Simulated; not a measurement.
# Pr2Co2AlC, PBE: a self-consistent calculation at fixed positions

Program: an electronic-structure code (development build), plane waves with its own PAW datasets. The cell matches entry 7713550 of the Crystallography Open Database, at 0.993 times its volume per atom.

## Input

Lengths are in Å, energies in eV and positions fractional. Keys for the starting density, mixing and convergence are left out.

```yaml
crystal:
  lattice:
    - [-2.059643, 3.050407, 4.411597]
    - [4.119286, 0.0, 0.0]
    - [2.059643, 3.050407, -4.411597]
  atoms:
    - { symbol: Pr, position: [0.19019, 0.69019, 0.80981] }
    - { symbol: Pr, position: [0.80981, 0.30981, 0.19019] }
    - { symbol: Co, position: [0.29263, 0.0, 0.29263] }
    - { symbol: Co, position: [0.70737, 0.0, 0.70737] }
    - { symbol: Al, position: [0.5, 0.5, 0.5] }
    - { symbol: C, position: [0.0, 0.0, 0.0] }
kpoints:
  mp_grid: { grid: [4, 5, 4], shift: [0.5, 0.0, 0.5] }
magnetization:
  spin_polarized: false
scf:
  occupations: { method: fermi_dirac }
  lower_state_search: "off"
hamiltonian:
  pseudopotentials: { kind: paw }
  xc: pbe
basis:
  ecutwfc: 420
```

## Result

- Free energy: -24911.0253 eV per cell, -4151.8376 eV per atom (its zero depends on the PAW datasets)
- Energy extrapolated to zero smearing: -24910.5648 eV per cell
- Valence electrons: 67
- k-points at the start of the run: 26
- Spin: not polarised

Electrons near each atom are the smooth valence density's integral over a sphere (radii in Å: Pr 1.40, Co 1.39, Al 1.40, C 1.06). The spheres may overlap, only waves up to 11 Å⁻¹ are summed, and the values aren't ionic charges.

| Atom | Electrons |
|---|---|
| Pr 1 | 10.44 |
| Pr 2 | 10.44 |
| Co 3 | 17.19 |
| Co 4 | 17.19 |
| Al 5 | 2.30 |
| C 6 | 3.97 |

Long-wave Fourier components of the smooth valence density, as its integral over the cell times exp(-iG·r), in electrons:

| h k l | d, Å | Re | Im |
|---|---|---|---|
| 0 0 1 | 5.018 | 0.37 | 0.00 |
| 1 0 0 | 5.018 | 0.37 | 0.00 |
| 1 0 -1 | 4.412 | 21.7 | 0.00 |
| 0 1 0 | 3.732 | 24.3 | 0.00 |
| 1 -1 -1 | 3.732 | 24.3 | 0.00 |
| 0 1 1 | 3.414 | -16.8 | 0.00 |
| 1 -1 0 | 3.414 | -16.8 | 0.00 |
| 1 0 1 | 3.050 | -7.44 | 0.00 |
| 0 1 -1 | 2.700 | 3.03 | 0.00 |
| 1 1 0 | 2.700 | 3.03 | 0.00 |
| 1 -1 -2 | 2.700 | 3.03 | 0.00 |
| 2 -1 -1 | 2.700 | 3.03 | 0.00 |
| 1 0 -2 | 2.649 | -12.7 | 0.00 |
| 2 0 -1 | 2.649 | -12.7 | 0.00 |

This state isn't known to be the ground state.
